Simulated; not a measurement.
# RePt3, r2SCAN0: a self-consistent calculation at fixed positions

Program: an electronic-structure code (development build), plane waves with its own PAW datasets. The cell is a known structure type with other elements put in, at an estimated volume. It was generated, and needn't be a real material.

## Input

Lengths are in Å, energies in eV and positions fractional. Keys for the starting density, mixing and convergence are left out.

```yaml
crystal:
  lattice:
    - [4.500821, 0.0, 0.0]
    - [0.0, 4.500821, 0.0]
    - [0.0, 0.0, 4.500821]
  atoms:
    - { symbol: Re, position: [0.0, 0.0, 0.0] }
    - { symbol: Pt, position: [0.5, 0.0, 0.0] }
    - { symbol: Pt, position: [0.0, 0.5, 0.0] }
    - { symbol: Pt, position: [0.0, 0.0, 0.5] }
kpoints:
  mp_grid: { grid: [2, 2, 2], shift: [0, 0, 0] }
magnetization:
  spin_polarized: false
scf:
  occupations: { method: fermi_dirac }
hamiltonian:
  pseudopotentials: { kind: paw }
  xc: r2scan0
basis:
  ecutwfc: 500
```

## Result

The hybrid ran on the mesh above. Its free energy and density were then corrected to a 4×4×4 mesh, by adding the change that an r2SCAN run showed between the two meshes.

- Free energy: -48468.0572 eV per cell, -12117.0143 eV per atom (its zero depends on the PAW datasets)
- Valence electrons: 69
- k-points at the start of the run: 4
- Spin: not polarised

Electrons near each atom are the smooth valence density's integral over a sphere (radii in Å: Re 1.40, Pt 1.40). The spheres may overlap, only waves up to 11 Å⁻¹ are summed, and the values aren't ionic charges.

| Atom | Electrons |
|---|---|
| Re 1 | 15.33 |
| Pt 2 | 17.36 |
| Pt 3 | 17.36 |
| Pt 4 | 17.36 |

Long-wave Fourier components of the smooth valence density, as its integral over the cell times exp(-iG·r), in electrons:

| h k l | d, Å | Re | Im |
|---|---|---|---|
| 0 0 1 | 4.501 | 25.3 | 0.00 |
| 0 1 0 | 4.501 | 25.3 | 0.00 |
| 1 0 0 | 4.501 | 25.3 | 0.00 |
| 0 1 1 | 3.183 | -2.72 | 0.00 |
| 0 1 -1 | 3.183 | -2.72 | 0.00 |
| 1 0 1 | 3.183 | -2.72 | 0.00 |
| 1 0 -1 | 3.183 | -2.72 | 0.00 |
| 1 1 0 | 3.183 | -2.72 | 0.00 |
| 1 -1 0 | 3.183 | -2.72 | 0.00 |
| 1 1 1 | 2.599 | -21.1 | 0.00 |
| 1 1 -1 | 2.599 | -21.1 | 0.00 |
| 1 -1 1 | 2.599 | -21.1 | 0.00 |
| 1 -1 -1 | 2.599 | -21.1 | 0.00 |
| 0 0 2 | 2.250 | 28.9 | 0.00 |

This state isn't known to be the ground state.
